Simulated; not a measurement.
# Ti2Ge2Tb2Y2TeN2, r2SCAN: a self-consistent calculation at fixed positions

Program: an electronic-structure code (development build), plane waves with its own PAW datasets. The cell is a stack of two films. It was generated, and needn't be a real material.

## Input

Lengths are in Å, energies in eV and positions fractional. Keys for the starting density, mixing and convergence are left out.

```yaml
crystal:
  lattice:
    - [3.978475, -0.000145, 0.011993]
    - [0.000145, -3.90731, -0.001751]
    - [0.043305, 0.006324, 14.034579]
  atoms:
    - { symbol: Ti, position: [0.512876, 0.848863, 0.269446] }
    - { symbol: Ti, position: [0.002401, 0.321231, 0.2658] }
    - { symbol: Ge, position: [0.537161, 0.38087, 0.39194] }
    - { symbol: Ge, position: [0.026722, 0.818196, 0.135576] }
    - { symbol: Tb, position: [0.577597, 0.286535, 0.093358] }
    - { symbol: Tb, position: [0.039296, 0.809849, 0.4399] }
    - { symbol: "Y", position: [0.160613, 0.168197, 0.769723] }
    - { symbol: "Y", position: [0.593593, 0.68967, 0.621652] }
    - { symbol: Te, position: [0.607475, 0.672469, 0.929488] }
    - { symbol: "N", position: [0.13315, 0.701608, 0.701374] }
    - { symbol: "N", position: [0.621659, 0.221617, 0.705251] }
kpoints:
  mp_grid: { grid: [5, 5, 2], shift: [0.0, 0.0, 0.5] }
magnetization:
  spin_polarized: false
scf:
  occupations: { method: fermi_dirac, width: 0.0352 }
  lower_state_search: standard
hamiltonian:
  pseudopotentials: { kind: paw }
  xc: r2scan
basis:
  ecutwfc: 500
```

## Result

- Free energy: -49008.0738 eV per cell, -4455.2794 eV per atom (its zero depends on the PAW datasets)
- Energy extrapolated to zero smearing: -49008.0481 eV per cell
- Valence electrons: 138
- k-points at the start of the run: 25
- Spin: not polarised

Electrons near each atom are the smooth valence density's integral over a sphere (radii in Å: Ti 1.40, Ge 1.40, Tb 1.40, Y 1.40, Te 1.40, N 1.02). The spheres may overlap, only waves up to 11 Å⁻¹ are summed, and the values aren't ionic charges.

| Atom | Electrons |
|---|---|
| Ti 1 | 11.11 |
| Ti 2 | 11.10 |
| Ge 3 | 13.43 |
| Ge 4 | 13.30 |
| Tb 5 | 17.05 |
| Tb 6 | 17.02 |
| Y 7 | 9.36 |
| Y 8 | 9.23 |
| Te 9 | 14.19 |
| N 10 | 4.92 |
| N 11 | 4.91 |

Long-wave Fourier components of the smooth valence density, as its integral over the cell times exp(-iG·r), in electrons:

| h k l | d, Å | Re | Im |
|---|---|---|---|
| 0 0 1 | 14.034 | -1.08 | -25.3 |
| 0 0 2 | 7.017 | -8.80 | -0.64 |
| 0 0 3 | 4.678 | 4.92 | -22.4 |
| 1 0 0 | 3.978 | -10.1 | 9.53 |
| 0 1 0 | 3.907 | -5.45 | 11.6 |
| 1 0 1 | 3.834 | -6.81 | 4.27 |
| 1 0 -1 | 3.821 | -13.4 | 12.3 |
| 0 1 -1 | 3.765 | 2.68 | -5.59 |
| 0 1 1 | 3.763 | -3.74 | -7.47 |
| 0 0 4 | 3.509 | -13.3 | 18.4 |
| 1 0 2 | 3.470 | -4.68 | 7.69 |
| 1 0 -2 | 3.452 | -10.2 | 11.8 |
| 0 1 -2 | 3.415 | -3.32 | 19.3 |
| 0 1 2 | 3.413 | -10.4 | 7.23 |

This state isn't known to be the ground state.
